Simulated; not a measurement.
# F6KYCs2, PBE: a self-consistent calculation at fixed positions

Program: an electronic-structure code (development build), plane waves with its own PAW datasets. The cell is strained, with displaced atoms. It was generated, and needn't be a real material.

## Input

Lengths are in Å, energies in eV and positions fractional. Keys for the starting density, mixing and convergence are left out.

```yaml
crystal:
  lattice:
    - [-0.001475, 4.770335, 4.782338]
    - [4.801175, -0.006582, 4.787446]
    - [4.800487, 4.774755, -0.005895]
  atoms:
    - { symbol: F, position: [0.786875, 0.251568, 0.214595] }
    - { symbol: F, position: [0.234496, 0.770217, 0.231313] }
    - { symbol: F, position: [0.217921, 0.773168, 0.767534] }
    - { symbol: F, position: [0.791636, 0.236064, 0.736252] }
    - { symbol: F, position: [0.22476, 0.228724, 0.744324] }
    - { symbol: F, position: [0.761836, 0.780701, 0.213196] }
    - { symbol: K, position: [0.527398, 0.493134, 0.462003] }
    - { symbol: "Y", position: [0.987961, 0.001458, 0.032382] }
    - { symbol: Cs, position: [0.208904, 0.221866, 0.305441] }
    - { symbol: Cs, position: [0.756867, 0.726998, 0.777947] }
kpoints:
  mp_grid: { grid: [3, 3, 3], shift: [0.0, 0.5, 0.5] }
magnetization:
  spin_polarized: false
scf:
  occupations: { method: methfessel_paxton, width: 0.0401 }
  lower_state_search: "off"
hamiltonian:
  pseudopotentials: { kind: paw }
  xc: pbe
basis:
  ecutwfc: 420
```

## Result

- Free energy: -21594.3285 eV per cell, -2159.4329 eV per atom (its zero depends on the PAW datasets)
- Energy extrapolated to zero smearing: -21594.3285 eV per cell
- Valence electrons: 80
- k-points at the start of the run: 14
- Spin: not polarised

Electrons near each atom are the smooth valence density's integral over a sphere (radii in Å: F 0.96, K 1.40, Y 1.40, Cs 1.40). The spheres may overlap, only waves up to 11 Å⁻¹ are summed, and the values aren't ionic charges.

| Atom | Electrons |
|---|---|
| F 1 | 6.74 |
| F 2 | 6.71 |
| F 3 | 6.67 |
| F 4 | 6.68 |
| F 5 | 6.69 |
| F 6 | 6.71 |
| K 7 | 7.92 |
| Y 8 | 9.01 |
| Cs 9 | 6.69 |
| Cs 10 | 6.68 |

Long-wave Fourier components of the smooth valence density, as its integral over the cell times exp(-iG·r), in electrons:

| h k l | d, Å | Re | Im |
|---|---|---|---|
| 0 1 0 | 5.534 | 5.65 | -0.53 |
| 0 0 1 | 5.533 | 3.66 | -2.59 |
| 1 0 0 | 5.526 | 9.70 | 1.79 |
| 1 1 1 | 5.524 | 3.69 | -1.44 |
| 0 1 1 | 4.802 | 16.2 | 4.16 |
| 1 1 0 | 4.788 | 17.1 | -6.00 |
| 1 0 1 | 4.776 | 16.5 | 3.78 |
| 1 0 -1 | 3.391 | 6.73 | 1.71 |
| 1 2 1 | 3.390 | 7.85 | 1.06 |
| 1 -1 0 | 3.387 | 7.97 | -0.24 |
| 1 1 2 | 3.385 | 6.12 | -0.10 |
| 0 1 -1 | 3.385 | 6.89 | 4.80 |
| 2 1 1 | 3.377 | 7.86 | -1.66 |
| 0 2 1 | 2.894 | 1.96 | -2.04 |

This state isn't known to be the ground state.
